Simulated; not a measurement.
# Ir3TmSi2, PBE +U: a self-consistent calculation at fixed positions

Program: an electronic-structure code (development build), plane waves with its own PAW datasets. The cell is a known structure type with other elements put in, then strained and with its atoms displaced. It was generated, and needn't be a real material.

## Input

Lengths are in Å, energies in eV and positions fractional. Keys for the starting density, mixing and convergence are left out.

```yaml
crystal:
  lattice:
    - [5.392356, 0.010258, 0.006105]
    - [-2.687294, 4.702408, -0.011552]
    - [0.004267, -0.00686, 3.80387]
  atoms:
    - { symbol: Ir, position: [0.516542, 0.036481, 0.577869], spin: 1.0 }
    - { symbol: Ir, position: [0.556883, 0.540996, 0.486698], spin: 1.0 }
    - { symbol: Ir, position: [0.000386, 0.508938, 0.4732], spin: 1.0 }
    - { symbol: Tm, position: [0.042416, 0.002471, 0.01954], spin: 2.0 }
    - { symbol: Si, position: [0.329962, 0.64189, 0.06567] }
    - { symbol: Si, position: [0.684014, 0.37217, 0.963308] }
kpoints:
  mp_grid: { grid: [4, 4, 5], shift: [0.0, 0.0, 0.0] }
magnetization:
  spin_polarized: true
scf:
  occupations: { method: tetrahedron }
hamiltonian:
  pseudopotentials: { kind: paw }
  xc: pbe
  hubbard:
    projectors: all-electron-ortho-atomic
    sites: [{ species: Tm, l: f, u_eff: 3.78 }]
basis:
  ecutwfc: 420
```

## Result

- Free energy: -49991.5423 eV per cell, -8331.9237 eV per atom (its zero depends on the PAW datasets)
- Valence electrons: 82
- k-points at the start of the run: 42
- Spin: collinear
- Total spin moment of the cell: about 1.4 μB

Electrons near each atom are the smooth valence density's integral over a sphere (radii in Å: Ir 1.40, Tm 1.40, Si 1.40). The spheres may overlap, only waves up to 11 Å⁻¹ are summed, and the values aren't ionic charges. The spin moments are the program's own, from other spheres that don't overlap.

| Atom | Electrons | Spin moment, μB |
|---|---|---|
| Ir 1 | 16.29 | -0.03 |
| Ir 2 | 16.51 | -0.02 |
| Ir 3 | 16.48 | -0.02 |
| Tm 4 | 20.84 | 1.52 |
| Si 5 | 4.14 | 0.00 |
| Si 6 | 4.56 | 0.00 |

Eigenvalues of the Hubbard occupation matrices (spin up; spin down):

- Tm 4 4f: 1.00 1.00 1.00 1.00 1.00 1.00 1.00; 0.01 0.49 1.00 1.00 1.00 1.00 1.00

Long-wave Fourier components of the smooth valence density, as its integral over the cell times exp(-iG·r), in electrons:

| h k l | d, Å | Re | Im |
|---|---|---|---|
| 0 1 0 | 4.707 | 2.64 | 0.96 |
| 1 0 0 | 4.687 | 3.79 | 1.15 |
| 1 -1 0 | 4.672 | 3.29 | -8.55 |
| 0 0 1 | 3.804 | -13.6 | 0.16 |
| 0 1 -1 | 2.964 | 23.0 | -6.56 |
| 1 -1 1 | 2.955 | 23.3 | -6.91 |
| 1 0 1 | 2.954 | 20.8 | -15.6 |
| 0 1 1 | 2.953 | 26.8 | 3.98 |
| 1 0 -1 | 2.953 | 23.4 | -0.97 |
| 1 -1 -1 | 2.944 | 22.0 | 4.24 |
| 1 1 0 | 2.717 | 5.46 | -5.85 |
| 1 -2 0 | 2.708 | 7.32 | -6.97 |
| 2 -1 0 | 2.696 | 6.11 | -3.63 |
| 0 2 0 | 2.354 | 33.7 | -8.22 |

This state isn't known to be the ground state. An open f shell has many self-consistent states, and a run often ends in a higher one.
